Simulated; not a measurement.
# PdMn3N, HSE06: a self-consistent calculation at fixed positions

Program: an electronic-structure code (development build), plane waves with its own PAW datasets. The cell is strained, with displaced atoms. It was generated, and needn't be a real material.

## Input

Lengths are in Å, energies in eV and positions fractional. Keys for the starting density, mixing and convergence are left out.

```yaml
crystal:
  lattice:
    - [3.960775, 0.008779, 0.006932]
    - [0.008779, 3.967587, 0.008836]
    - [0.006932, 0.008836, 3.991468]
  atoms:
    - { symbol: Pd, position: [0.01056, 0.027032, 0.006326], spin: 1.0 }
    - { symbol: Mn, position: [0.008129, 0.489283, 0.498323], spin: 4.5 }
    - { symbol: Mn, position: [0.504242, 0.009787, 0.510205], spin: 4.5 }
    - { symbol: Mn, position: [0.498913, 0.49149, 0.002565], spin: 4.5 }
    - { symbol: "N", position: [0.50044, 0.481713, 0.468923] }
kpoints:
  mp_grid: { grid: [5, 5, 5], shift: [0, 0, 0] }
magnetization:
  spin_polarized: true
scf:
  occupations: { method: gaussian, width: 0.0693 }
hamiltonian:
  pseudopotentials: { kind: paw }
  xc: hse06
basis:
  ecutwfc: 420
```

## Result

- Free energy: -19055.3327 eV per cell, -3811.0665 eV per atom (its zero depends on the PAW datasets)
- Energy extrapolated to zero smearing: -19055.3316 eV per cell
- Valence electrons: 68
- k-points at the start of the run: 63
- Spin: collinear
- Total spin moment of the cell: about 4.0 μB

Electrons near each atom are the smooth valence density's integral over a sphere (radii in Å: Pd 1.40, Mn 1.40, N 1.02). The spheres may overlap, only waves up to 11 Å⁻¹ are summed, and the values aren't ionic charges. The spin moments are the program's own, from other spheres that don't overlap.

| Atom | Electrons | Spin moment, μB |
|---|---|---|
| Pd 1 | 17.48 | 0.09 |
| Mn 2 | 14.68 | 3.50 |
| Mn 3 | 14.72 | -3.40 |
| Mn 4 | 14.73 | 3.38 |
| N 5 | 5.23 | -0.04 |

Long-wave Fourier components of the smooth valence density, as its integral over the cell times exp(-iG·r), in electrons:

| h k l | d, Å | Re | Im |
|---|---|---|---|
| 0 0 1 | 3.991 | -1.84 | -0.90 |
| 0 1 0 | 3.967 | -2.07 | -5.04 |
| 1 0 0 | 3.961 | -1.97 | -1.30 |
| 0 1 1 | 2.820 | 4.05 | 0.36 |
| 1 0 1 | 2.816 | 4.23 | -0.94 |
| 1 1 0 | 2.809 | 4.06 | -0.91 |
| 0 1 -1 | 2.808 | 4.27 | -1.88 |
| 1 0 -1 | 2.807 | 4.31 | -0.20 |
| 1 -1 0 | 2.797 | 4.33 | 1.13 |
| 1 1 1 | 2.303 | 31.6 | -3.94 |
| 1 1 -1 | 2.291 | 31.6 | -1.03 |
| 1 -1 -1 | 2.291 | 31.7 | 1.57 |
| 1 -1 1 | 2.290 | 31.7 | -1.34 |
| 0 0 2 | 1.996 | 31.8 | -0.82 |

This state isn't known to be the ground state.
